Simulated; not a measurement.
# Rb2I6Pt, PBE: a self-consistent calculation at fixed positions

Program: an electronic-structure code (development build), plane waves with its own PAW datasets. The cell is strained, with displaced atoms. It was generated, and needn't be a real material.

## Input

Lengths are in Å, energies in eV and positions fractional. Keys for the starting density, mixing and convergence are left out.

```yaml
crystal:
  lattice:
    - [0.001616, 5.599355, 5.614371]
    - [5.610187, 0.003728, 5.612259]
    - [5.602986, 5.590043, 0.010929]
  atoms:
    - { symbol: Rb, position: [0.228242, 0.283629, 0.249178] }
    - { symbol: Rb, position: [0.752316, 0.767851, 0.737993] }
    - { symbol: I, position: [0.23528, 0.269346, 0.749043] }
    - { symbol: I, position: [0.755294, 0.764011, 0.231217] }
    - { symbol: I, position: [0.781512, 0.221923, 0.23014] }
    - { symbol: I, position: [0.223446, 0.773448, 0.787787] }
    - { symbol: I, position: [0.239211, 0.764555, 0.259651] }
    - { symbol: I, position: [0.765413, 0.243396, 0.772456] }
    - { symbol: Pt, position: [0.014003, 0.985978, 0.995745] }
kpoints:
  mp_grid: { grid: [3, 3, 3], shift: [0.5, 0.5, 0.0] }
magnetization:
  spin_polarized: false
scf:
  occupations: { method: fermi_dirac }
  lower_state_search: "off"
hamiltonian:
  pseudopotentials: { kind: paw }
  xc: pbe
basis:
  ecutwfc: 420
```

## Result

- Free energy: -64141.2549 eV per cell, -7126.8061 eV per atom (its zero depends on the PAW datasets)
- Energy extrapolated to zero smearing: -64141.2336 eV per cell
- Valence electrons: 138
- k-points at the start of the run: 14
- Spin: not polarised

Electrons near each atom are the smooth valence density's integral over a sphere (radii in Å: Rb 1.40, I 1.40, Pt 1.40). The spheres may overlap, only waves up to 11 Å⁻¹ are summed, and the values aren't ionic charges.

| Atom | Electrons |
|---|---|
| Rb 1 | 7.44 |
| Rb 2 | 7.44 |
| I 3 | 15.06 |
| I 4 | 15.08 |
| I 5 | 15.13 |
| I 6 | 15.30 |
| I 7 | 15.09 |
| I 8 | 15.10 |
| Pt 9 | 17.16 |

Long-wave Fourier components of the smooth valence density, as the integral over the cell of the density times exp(-iG·r), in electrons:

| h k l | d, Å | Re | Im |
|---|---|---|---|
| 1 1 1 | 6.475 | 22.2 | -0.15 |
| 1 0 0 | 6.473 | 26.8 | -1.40 |
| 0 1 0 | 6.469 | 21.5 | 1.54 |
| 0 0 1 | 6.458 | 23.7 | 0.06 |
| 1 1 0 | 5.608 | 30.4 | 2.39 |
| 0 1 1 | 5.606 | 31.6 | -0.27 |
| 1 0 1 | 5.593 | 30.5 | 1.52 |
| 1 2 1 | 3.968 | 0.04 | -1.02 |
| 2 1 1 | 3.965 | -0.20 | 0.79 |
| 1 0 -1 | 3.962 | 0.85 | 0.67 |
| 1 -1 0 | 3.961 | 0.16 | 3.82 |
| 1 1 2 | 3.957 | 1.57 | 10.2 |
| 0 1 -1 | 3.955 | -0.42 | 2.58 |
| 2 2 1 | 3.384 | 16.0 | -0.12 |

This state isn't known to be the ground state.
